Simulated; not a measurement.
# F3Tm, a composed functional: a self-consistent calculation at fixed positions

Program: an electronic-structure code (development build), plane waves with its own PAW datasets. The cell is a known structure type with other elements put in, at an estimated volume. It was generated, and needn't be a real material.

## Input

Lengths are in Å, energies in eV and positions fractional. Keys for the starting density, mixing and convergence are left out.

```yaml
crystal:
  lattice:
    - [3.748344, 0.0, 0.0]
    - [0.0, 3.748344, 0.0]
    - [0.0, 0.0, 3.748344]
  atoms:
    - { symbol: F, position: [0.0, 0.5, 0.5] }
    - { symbol: F, position: [0.5, 0.0, 0.5] }
    - { symbol: F, position: [0.5, 0.5, 0.0] }
    - { symbol: Tm, position: [0.0, 0.0, 0.0] }
kpoints:
  mp_grid: { grid: [5, 5, 5], shift: [0.5, 0.5, 0.5] }
magnetization:
  spin_polarized: false
scf:
  occupations: { method: fermi_dirac }
  lower_state_search: "off"
hamiltonian:
  pseudopotentials: { kind: paw }
  xc:
    exchange: { pbe: { weight: 1.0, kappa: 0.486, mu: 0.2358 } }
    correlation: pbe
basis:
  ecutwfc: 420
```

## Result

- Free energy: -15342.3127 eV per cell, -3835.5782 eV per atom (its zero depends on the PAW datasets)
- Energy extrapolated to zero smearing: -15342.0341 eV per cell
- Valence electrons: 44
- k-points at the start of the run: 10
- Spin: not polarised

Electrons near each atom are the smooth valence density's integral over a sphere (radii in Å: F 0.96, Tm 1.40). The spheres may overlap, only waves up to 11 Å⁻¹ are summed, and the values aren't ionic charges.

| Atom | Electrons |
|---|---|
| F 1 | 6.63 |
| F 2 | 6.63 |
| F 3 | 6.63 |
| Tm 4 | 20.45 |

Long-wave Fourier components of the smooth valence density, as the integral over the cell of the density times exp(-iG·r), in electrons:

| h k l | d, Å | Re | Im |
|---|---|---|---|
| 0 0 1 | 3.748 | 11.2 | 0.00 |
| 0 1 0 | 3.748 | 11.2 | 0.00 |
| 1 0 0 | 3.748 | 11.2 | 0.00 |
| 0 1 1 | 2.651 | 9.47 | 0.00 |
| 0 1 -1 | 2.651 | 9.47 | 0.00 |
| 1 0 1 | 2.651 | 9.47 | 0.00 |
| 1 0 -1 | 2.651 | 9.47 | 0.00 |
| 1 1 0 | 2.651 | 9.47 | 0.00 |
| 1 -1 0 | 2.651 | 9.47 | 0.00 |
| 1 1 1 | 2.164 | 25.4 | 0.00 |
| 1 1 -1 | 2.164 | 25.4 | 0.00 |
| 1 -1 1 | 2.164 | 25.4 | 0.00 |
| 1 -1 -1 | 2.164 | 25.4 | 0.00 |
| 0 0 2 | 1.874 | 21.8 | 0.00 |

This state isn't known to be the ground state. Spin polarisation was switched off, and a magnetic state may lie much lower.
